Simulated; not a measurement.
# Hf2V4, r2SCAN +U: a self-consistent calculation at fixed positions

Program: an electronic-structure code (development build), plane waves with its own PAW datasets. The cell is a known structure type with other elements put in, then strained and with its atoms displaced. It was generated, and needn't be a real material.

## Input

Lengths are in Å, energies in eV and positions fractional. Keys for the starting density, mixing and convergence are left out.

```yaml
crystal:
  lattice:
    - [-0.035947, 3.783782, 3.742311]
    - [3.805047, -0.020125, 3.726489]
    - [3.746446, 3.709359, 0.038476]
  atoms:
    - { symbol: Hf, position: [0.024229, 0.001585, 0.006776] }
    - { symbol: Hf, position: [0.253839, 0.270301, 0.242293] }
    - { symbol: V, position: [0.597083, 0.571657, 0.64258] }
    - { symbol: V, position: [0.137519, 0.541509, 0.654053] }
    - { symbol: V, position: [0.587894, 0.676022, 0.110974] }
    - { symbol: V, position: [0.587457, 0.111024, 0.636608] }
kpoints:
  mp_grid: { grid: [4, 4, 4], shift: [0.0, 0.5, 0.5] }
magnetization:
  spin_polarized: false
scf:
  occupations: { method: fermi_dirac }
  lower_state_search: "off"
hamiltonian:
  pseudopotentials: { kind: paw }
  xc: r2scan
  hubbard:
    projectors: all-electron-ortho-atomic
    sites: [{ species: V, l: d, u_eff: 1.72 }]
basis:
  ecutwfc: 500
```

## Result

- Free energy: -43124.9653 eV per cell, -7187.4942 eV per atom (its zero depends on the PAW datasets)
- Energy extrapolated to zero smearing: -43124.8134 eV per cell
- Valence electrons: 104
- k-points at the start of the run: 32
- Spin: not polarised

Electrons near each atom are the smooth valence density's integral over a sphere (radii in Å: Hf 1.40, V 1.40). The spheres may overlap, only waves up to 11 Å⁻¹ are summed, and the values aren't ionic charges.

| Atom | Electrons |
|---|---|
| Hf 1 | 23.95 |
| Hf 2 | 23.95 |
| V 3 | 12.28 |
| V 4 | 12.40 |
| V 5 | 12.28 |
| V 6 | 12.43 |

Eigenvalues of the Hubbard occupation matrices (for one spin):

- V 3 3d: 0.31 0.33 0.38 0.46 0.49
- V 4 3d: 0.33 0.35 0.38 0.43 0.49
- V 5 3d: 0.35 0.36 0.39 0.42 0.47
- V 6 3d: 0.31 0.35 0.40 0.46 0.48

Long-wave Fourier components of the smooth valence density, as its integral over the cell times exp(-iG·r), in electrons:

| h k l | d, Å | Re | Im |
|---|---|---|---|
| 1 0 0 | 4.384 | 0.87 | -15.5 |
| 0 1 0 | 4.359 | 2.33 | -11.4 |
| 1 1 1 | 4.329 | 8.95 | 1.08 |
| 0 0 1 | 4.270 | 10.9 | -4.09 |
| 0 1 1 | 3.793 | 7.64 | 1.10 |
| 1 0 1 | 3.755 | 1.28 | -5.01 |
| 1 1 0 | 3.715 | -3.41 | -0.37 |
| 1 -1 0 | 2.703 | 32.2 | 5.39 |
| 1 2 1 | 2.662 | 30.8 | -11.6 |
| 2 1 1 | 2.661 | 30.9 | -7.73 |
| 1 0 -1 | 2.646 | 31.0 | -0.26 |
| 1 1 2 | 2.636 | 31.4 | -5.65 |
| 0 1 -1 | 2.622 | 29.4 | 7.56 |
| 0 2 1 | 2.297 | 15.6 | 29.3 |

This state isn't known to be the ground state.
